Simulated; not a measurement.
# Re2Si2O6, r2SCAN: a self-consistent calculation at fixed positions

Program: an electronic-structure code (development build), plane waves with its own PAW datasets. The cell is a known structure type with other elements put in, then strained and with its atoms displaced. It was generated, and needn't be a real material.

## Input

Lengths are in Å, energies in eV and positions fractional. Keys for the starting density, mixing and convergence are left out.

```yaml
crystal:
  lattice:
    - [4.834406, -0.0566, 0.002873]
    - [-2.46622, 4.184687, 0.107376]
    - [-2.430594, 1.542726, 4.963508]
  atoms:
    - { symbol: Re, position: [0.014539, 0.016989, 0.00921] }
    - { symbol: Re, position: [0.513605, 0.509655, 0.493368] }
    - { symbol: Si, position: [0.264807, 0.765424, 0.77689] }
    - { symbol: Si, position: [0.734534, 0.224428, 0.274271] }
    - { symbol: O, position: [0.939242, 0.755366, 0.751114] }
    - { symbol: O, position: [0.245085, 0.4529, 0.757378] }
    - { symbol: O, position: [0.560191, 0.059286, 0.744518] }
    - { symbol: O, position: [0.058134, 0.248677, 0.23602] }
    - { symbol: O, position: [0.757548, 0.569209, 0.251068] }
    - { symbol: O, position: [0.433471, 0.953825, 0.248752] }
kpoints:
  mp_grid: { grid: [5, 5, 4], shift: [0.5, 0.0, 0.0] }
magnetization:
  spin_polarized: false
scf:
  occupations: { method: fermi_dirac }
  lower_state_search: "off"
hamiltonian:
  pseudopotentials: { kind: paw }
  xc: r2scan
basis:
  ecutwfc: 500
```

## Result

- Free energy: -26442.9808 eV per cell, -2644.2981 eV per atom (its zero depends on the PAW datasets)
- Energy extrapolated to zero smearing: -26442.8687 eV per cell
- Valence electrons: 74
- k-points at the start of the run: 51
- Spin: not polarised

Electrons near each atom are the smooth valence density's integral over a sphere (radii in Å: Re 1.40, Si 1.40, O 0.95). The spheres may overlap, only waves up to 11 Å⁻¹ are summed, and the values aren't ionic charges.

| Atom | Electrons |
|---|---|
| Re 1 | 14.34 |
| Re 2 | 14.05 |
| Si 3 | 8.54 |
| Si 4 | 7.96 |
| O 5 | 6.01 |
| O 6 | 6.02 |
| O 7 | 6.12 |
| O 8 | 5.95 |
| O 9 | 6.01 |
| O 10 | 6.18 |

Long-wave Fourier components of the smooth valence density, as its integral over the cell times exp(-iG·r), in electrons:

| h k l | d, Å | Re | Im |
|---|---|---|---|
| 0 0 1 | 4.924 | 0.57 | -1.13 |
| 1 -1 -1 | 4.085 | 1.08 | 2.52 |
| 1 0 0 | 4.011 | 0.15 | -0.19 |
| 0 1 0 | 3.943 | 0.76 | -0.17 |
| 0 1 1 | 3.703 | 13.4 | -2.09 |
| 1 -1 0 | 3.626 | 13.8 | -0.30 |
| 1 0 -1 | 3.566 | 14.6 | -2.38 |
| 1 -1 -2 | 2.814 | 19.2 | 0.77 |
| 1 0 1 | 2.793 | 19.6 | -2.27 |
| 0 1 -1 | 2.690 | 18.5 | -0.95 |
| 0 1 2 | 2.469 | -1.39 | -2.61 |
| 0 0 2 | 2.462 | -11.1 | -0.39 |
| 1 -2 -1 | 2.426 | 2.16 | 0.10 |
| 2 -1 -1 | 2.417 | 2.54 | -1.30 |

This state isn't known to be the ground state.
